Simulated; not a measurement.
# Tl2CaH4, a composed functional: a self-consistent calculation at fixed positions

Program: an electronic-structure code (development build), plane waves with its own PAW datasets. The cell is a known structure type with other elements put in, at an estimated volume. It was generated, and needn't be a real material.

## Input

Lengths are in Å, energies in eV and positions fractional. Keys for the starting density, mixing and convergence are left out.

```yaml
crystal:
  lattice:
    - [0.0, 4.201382, 0.0]
    - [4.201382, 0.0, 0.0]
    - [2.100691, 2.100691, -6.927573]
  atoms:
    - { symbol: Tl, position: [0.35, 0.35, 0.3] }
    - { symbol: Tl, position: [0.65, 0.65, 0.7] }
    - { symbol: Ca, position: [0.0, 0.0, 0.0] }
    - { symbol: H, position: [0.15, 0.15, 0.7] }
    - { symbol: H, position: [0.85, 0.85, 0.3] }
    - { symbol: H, position: [0.0, 0.5, 0.0] }
    - { symbol: H, position: [0.5, 0.0, 0.0] }
kpoints:
  mp_grid: { grid: [5, 5, 3], shift: [0.0, 0.0, 0.5] }
magnetization:
  spin_polarized: false
scf:
  occupations: { method: cold, width: 0.0118 }
  lower_state_search: "off"
hamiltonian:
  pseudopotentials: { kind: paw }
  xc: { exchange: { pbe: 0.52, rpw86: 0.48 }, correlation: pbe }
basis:
  ecutwfc: 420
```

## Result

- Free energy: -24856.9009 eV per cell, -3550.9858 eV per atom (its zero depends on the PAW datasets)
- Energy extrapolated to zero smearing: -24856.9008 eV per cell
- Valence electrons: 40
- k-points at the start of the run: 24
- Spin: not polarised

Electrons near each atom are the smooth valence density's integral over a sphere (radii in Å: Tl 1.40, Ca 1.40, H 0.66). The spheres may overlap, only waves up to 11 Å⁻¹ are summed, and the values aren't ionic charges.

| Atom | Electrons |
|---|---|
| Tl 1 | 11.13 |
| Tl 2 | 11.13 |
| Ca 3 | 8.63 |
| H 4 | 0.61 |
| H 5 | 0.61 |
| H 6 | 0.66 |
| H 7 | 0.66 |

Long-wave Fourier components of the smooth valence density, as its integral over the cell times exp(-iG·r), in electrons:

| h k l | d, Å | Re | Im |
|---|---|---|---|
| 0 0 1 | 6.928 | 3.10 | 0.00 |
| 0 1 0 | 4.021 | -2.41 | 0.00 |
| 0 1 1 | 4.021 | -2.41 | 0.00 |
| 1 0 0 | 4.021 | -2.41 | 0.00 |
| 1 0 1 | 4.021 | -2.41 | 0.00 |
| 0 0 2 | 3.464 | -6.17 | 0.00 |
| 0 1 2 | 3.108 | 17.9 | 0.00 |
| 0 1 -1 | 3.108 | 17.9 | 0.00 |
| 1 0 2 | 3.108 | 17.9 | 0.00 |
| 1 0 -1 | 3.108 | 17.9 | 0.00 |
| 1 1 1 | 2.971 | 19.2 | 0.00 |
| 1 -1 0 | 2.971 | 19.2 | 0.00 |
| 1 1 0 | 2.730 | -0.60 | 0.00 |
| 1 1 2 | 2.730 | -0.60 | 0.00 |

This state isn't known to be the ground state.
